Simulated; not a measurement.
# YbRu2Ge2, PBEsol: a self-consistent calculation at fixed positions

Program: an electronic-structure code (development build), plane waves with its own PAW datasets. The cell is a known structure type with other elements put in, at an estimated volume. It was generated, and needn't be a real material.

## Input

Lengths are in Å, energies in eV and positions fractional. Keys for the starting density, mixing and convergence are left out.

```yaml
crystal:
  lattice:
    - [0.0, 4.129943, 0.0]
    - [4.129943, 0.0, 0.0]
    - [2.064972, 2.064972, -4.807841]
  atoms:
    - { symbol: Yb, position: [0.0, 0.0, 0.0] }
    - { symbol: Ru, position: [0.75, 0.25, 0.5] }
    - { symbol: Ru, position: [0.25, 0.75, 0.5] }
    - { symbol: Ge, position: [0.371, 0.371, 0.258] }
    - { symbol: Ge, position: [0.629, 0.629, 0.742] }
kpoints:
  mp_grid: { grid: [5, 5, 4], shift: [0.5, 0.5, 0.5] }
magnetization:
  spin_polarized: false
scf:
  occupations: { method: methfessel_paxton, width: 0.0528 }
  lower_state_search: "off"
hamiltonian:
  pseudopotentials: { kind: paw }
  xc: pbesol
basis:
  ecutwfc: 420
```

## Result

- Free energy: -33819.1353 eV per cell, -6763.8271 eV per atom (its zero depends on the PAW datasets)
- Energy extrapolated to zero smearing: -33819.1354 eV per cell
- Valence electrons: 84
- k-points at the start of the run: 30
- Spin: not polarised

Electrons near each atom are the smooth valence density's integral over a sphere (radii in Å: Yb 1.40, Ru 1.40, Ge 1.40). The spheres may overlap, only waves up to 11 Å⁻¹ are summed, and the values aren't ionic charges.

| Atom | Electrons |
|---|---|
| Yb 1 | 22.19 |
| Ru 2 | 15.51 |
| Ru 3 | 15.51 |
| Ge 4 | 13.75 |
| Ge 5 | 13.75 |

Long-wave Fourier components of the smooth valence density, as its integral over the cell times exp(-iG·r), in electrons:

| h k l | d, Å | Re | Im |
|---|---|---|---|
| 0 0 1 | 4.808 | -7.12 | 0.00 |
| 0 1 0 | 3.795 | 3.53 | 0.00 |
| 0 1 1 | 3.795 | 3.53 | 0.00 |
| 1 0 0 | 3.795 | 3.53 | 0.00 |
| 1 0 1 | 3.795 | 3.53 | 0.00 |
| 1 1 1 | 2.920 | 16.3 | 0.00 |
| 1 -1 0 | 2.920 | 16.3 | 0.00 |
| 0 1 2 | 2.532 | 27.9 | 0.00 |
| 0 1 -1 | 2.532 | 27.9 | 0.00 |
| 1 0 2 | 2.532 | 27.9 | 0.00 |
| 1 0 -1 | 2.532 | 27.9 | 0.00 |
| 1 1 0 | 2.496 | 29.5 | 0.00 |
| 1 1 2 | 2.496 | 29.5 | 0.00 |
| 1 -1 1 | 2.496 | 29.5 | 0.00 |

This state isn't known to be the ground state.
